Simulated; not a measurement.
# Ge2Se2Nd2, PBE: a self-consistent calculation at fixed positions

Program: an electronic-structure code (development build), plane waves with its own PAW datasets. The cell is a known structure type with other elements put in, then strained and with its atoms displaced. It was generated, and needn't be a real material.

## Input

Lengths are in Å, energies in eV and positions fractional. Keys for the starting density, mixing and convergence are left out.

```yaml
crystal:
  lattice:
    - [3.928195, 0.022799, -0.044011]
    - [0.022799, 3.786235, -0.000224]
    - [-0.101526, -0.000517, 8.920498]
  atoms:
    - { symbol: Ge, position: [0.030014, 0.986198, 0.007184] }
    - { symbol: Ge, position: [0.475874, 0.496274, 0.985107] }
    - { symbol: Se, position: [0.547598, 0.00387, 0.610699] }
    - { symbol: Se, position: [0.00792, 0.521717, 0.39186] }
    - { symbol: Nd, position: [0.528765, 0.998122, 0.253661] }
    - { symbol: Nd, position: [0.003143, 0.439233, 0.741282] }
kpoints:
  mp_grid: { grid: [5, 5, 2], shift: [0.0, 0.5, 0.0] }
magnetization:
  spin_polarized: false
scf:
  occupations: { method: fermi_dirac }
  lower_state_search: "off"
hamiltonian:
  pseudopotentials: { kind: paw }
  xc: pbe
basis:
  ecutwfc: 420
```

## Result

- Free energy: -34193.1905 eV per cell, -5698.8651 eV per atom (its zero depends on the PAW datasets)
- Energy extrapolated to zero smearing: -34192.6568 eV per cell
- Valence electrons: 88
- k-points at the start of the run: 26
- Spin: not polarised

Electrons near each atom are the smooth valence density's integral over a sphere (radii in Å: Ge 1.40, Se 1.40, Nd 1.40). The spheres may overlap, only waves up to 11 Å⁻¹ are summed, and the values aren't ionic charges.

| Atom | Electrons |
|---|---|
| Ge 1 | 13.05 |
| Ge 2 | 13.05 |
| Se 3 | 15.08 |
| Se 4 | 15.04 |
| Nd 5 | 11.56 |
| Nd 6 | 11.63 |

Long-wave Fourier components of the smooth valence density, as its integral over the cell times exp(-iG·r), in electrons:

| h k l | d, Å | Re | Im |
|---|---|---|---|
| 0 0 1 | 8.919 | 2.02 | 0.82 |
| 0 0 2 | 4.459 | 8.99 | 0.43 |
| 1 0 0 | 3.927 | 0.63 | 0.73 |
| 0 1 0 | 3.786 | 0.67 | -0.96 |
| 1 0 -1 | 3.624 | 0.21 | -5.26 |
| 1 0 1 | 3.565 | -1.84 | -6.69 |
| 0 1 1 | 3.485 | 4.54 | -1.50 |
| 0 1 -1 | 3.485 | -4.02 | 1.06 |
| 1 0 -2 | 2.981 | -3.33 | -21.1 |
| 0 0 3 | 2.973 | 30.3 | 1.17 |
| 1 0 2 | 2.915 | 4.11 | 13.2 |
| 0 1 2 | 2.886 | -2.51 | -19.5 |
| 0 1 -2 | 2.886 | 1.12 | 25.6 |
| 1 1 0 | 2.742 | -12.6 | 4.76 |

This state isn't known to be the ground state.
